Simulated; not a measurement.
# SrFeO2, HSE06: a self-consistent calculation at fixed positions

Program: an electronic-structure code (development build), plane waves with its own PAW datasets. The cell is strained, with displaced atoms. It was generated, and needn't be a real material.

## Input

Lengths are in Å, energies in eV and positions fractional. Keys for the starting density, mixing and convergence are left out.

```yaml
crystal:
  lattice:
    - [3.946246, 0.009574, 0.004911]
    - [0.009574, 3.949145, 0.010347]
    - [0.004276, 0.009008, 3.425656]
  atoms:
    - { symbol: Sr, position: [0.491366, 0.505505, 0.525151] }
    - { symbol: Fe, position: [0.024133, 0.997909, 0.970219], spin: 4.0 }
    - { symbol: O, position: [0.522243, 0.919313, 0.966956] }
    - { symbol: O, position: [0.966873, 0.465583, 0.068511] }
kpoints:
  mp_grid: { grid: [5, 5, 5], shift: [0, 0, 0] }
magnetization:
  spin_polarized: true
scf:
  occupations: { method: fermi_dirac }
hamiltonian:
  pseudopotentials: { kind: paw }
  xc: hse06
basis:
  ecutwfc: 420
```

## Result

- Free energy: -9163.2875 eV per cell, -2290.8219 eV per atom (its zero depends on the PAW datasets)
- Energy extrapolated to zero smearing: -9163.2875 eV per cell
- Valence electrons: 38
- k-points at the start of the run: 63
- Spin: collinear
- Total spin moment of the cell: about 4.0 μB

Electrons near each atom are the smooth valence density's integral over a sphere (radii in Å: Sr 1.40, Fe 1.40, O 0.95). The spheres may overlap, only waves up to 11 Å⁻¹ are summed, and the values aren't ionic charges. The spin moments are the program's own, from other spheres that don't overlap.

| Atom | Electrons | Spin moment, μB |
|---|---|---|
| Sr 1 | 8.24 | 0.00 |
| Fe 2 | 15.75 | 3.33 |
| O 3 | 5.77 | 0.14 |
| O 4 | 5.75 | 0.16 |

Long-wave Fourier components of the smooth valence density, as its integral over the cell times exp(-iG·r), in electrons:

| h k l | d, Å | Re | Im |
|---|---|---|---|
| 0 1 0 | 3.949 | 6.08 | 1.77 |
| 1 0 0 | 3.946 | 6.42 | -0.46 |
| 0 0 1 | 3.426 | 15.8 | 2.03 |
| 1 1 0 | 2.798 | 7.03 | -4.82 |
| 1 -1 0 | 2.785 | 7.14 | 1.28 |
| 0 1 1 | 2.594 | 13.0 | 4.90 |
| 1 0 1 | 2.590 | 14.0 | -1.23 |
| 1 0 -1 | 2.584 | 12.9 | 1.22 |
| 0 1 -1 | 2.581 | 14.5 | -2.57 |
| 1 1 1 | 2.173 | 0.05 | -1.04 |
| 1 -1 -1 | 2.163 | 0.49 | -2.62 |
| 1 1 -1 | 2.161 | 0.25 | -6.48 |
| 1 -1 1 | 2.159 | 0.12 | 3.26 |
| 0 2 0 | 1.974 | 15.0 | 3.87 |

This state isn't known to be the ground state. A hybrid can settle in a wrong state on a partly filled d or f shell, so these values are doubtful.
